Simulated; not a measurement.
# PLiSe4Zn, r2SCAN: a self-consistent calculation at fixed positions

Program: an electronic-structure code (development build), plane waves with its own PAW datasets. The cell is disordered. It was generated, and needn't be a real material.

## Input

Lengths are in Å, energies in eV and positions fractional. Keys for the starting density, mixing and convergence are left out.

```yaml
crystal:
  lattice:
    - [6.196085, -0.754795, 0.55126]
    - [-0.482966, 5.86447, -0.063742]
    - [-0.875199, 0.480594, 5.225932]
  atoms:
    - { symbol: P, position: [0.110968, 0.01381, 0.699997] }
    - { symbol: Li, position: [0.531359, 0.835082, 0.78947] }
    - { symbol: Se, position: [0.757858, 0.602491, 0.260307] }
    - { symbol: Se, position: [0.086401, 0.507892, 0.695506] }
    - { symbol: Se, position: [0.276115, 0.379077, 0.227058] }
    - { symbol: Se, position: [0.605815, 0.351003, 0.779237] }
    - { symbol: Zn, position: [0.806648, 0.112385, 0.259881] }
kpoints:
  mp_grid: { grid: [3, 3, 4], shift: [0.0, 0.0, 0.5] }
magnetization:
  spin_polarized: false
scf:
  occupations: { method: fermi_dirac, width: 0.0602 }
  lower_state_search: "off"
hamiltonian:
  pseudopotentials: { kind: paw }
  xc: r2scan
basis:
  ecutwfc: 500
```

## Result

- Free energy: -26198.7265 eV per cell, -3742.6752 eV per atom (its zero depends on the PAW datasets)
- Energy extrapolated to zero smearing: -26198.6859 eV per cell
- Valence electrons: 84
- k-points at the start of the run: 18
- Spin: not polarised

Electrons near each atom are the smooth valence density's integral over a sphere (radii in Å: P 1.39, Li 1.40, Se 1.40, Zn 1.40). The spheres may overlap, only waves up to 11 Å⁻¹ are summed, and the values aren't ionic charges.

| Atom | Electrons |
|---|---|
| P 1 | 3.83 |
| Li 2 | 2.28 |
| Se 3 | 14.70 |
| Se 4 | 14.62 |
| Se 5 | 14.62 |
| Se 6 | 14.68 |
| Zn 7 | 10.73 |

Long-wave Fourier components of the smooth valence density, as its integral over the cell times exp(-iG·r), in electrons:

| h k l | d, Å | Re | Im |
|---|---|---|---|
| 1 0 0 | 6.122 | 3.68 | 9.67 |
| 0 1 0 | 5.746 | -31.2 | -17.1 |
| 0 0 1 | 5.284 | -2.14 | -5.73 |
| 1 -1 0 | 4.670 | 4.51 | -0.52 |
| 1 0 -1 | 4.146 | -16.2 | 2.63 |
| 0 1 1 | 4.048 | 1.94 | -6.64 |
| 1 0 1 | 3.868 | 1.71 | -0.51 |
| 1 1 0 | 3.832 | -4.44 | 12.2 |
| 0 1 -1 | 3.748 | 0.42 | 0.93 |
| 1 -1 -1 | 3.720 | -8.11 | 20.4 |
| 1 -1 1 | 3.314 | 14.9 | -23.5 |
| 1 1 1 | 3.114 | 1.83 | 7.92 |
| 1 1 -1 | 3.091 | 4.89 | -7.48 |
| 2 0 0 | 3.061 | -18.1 | -12.4 |

This state isn't known to be the ground state.
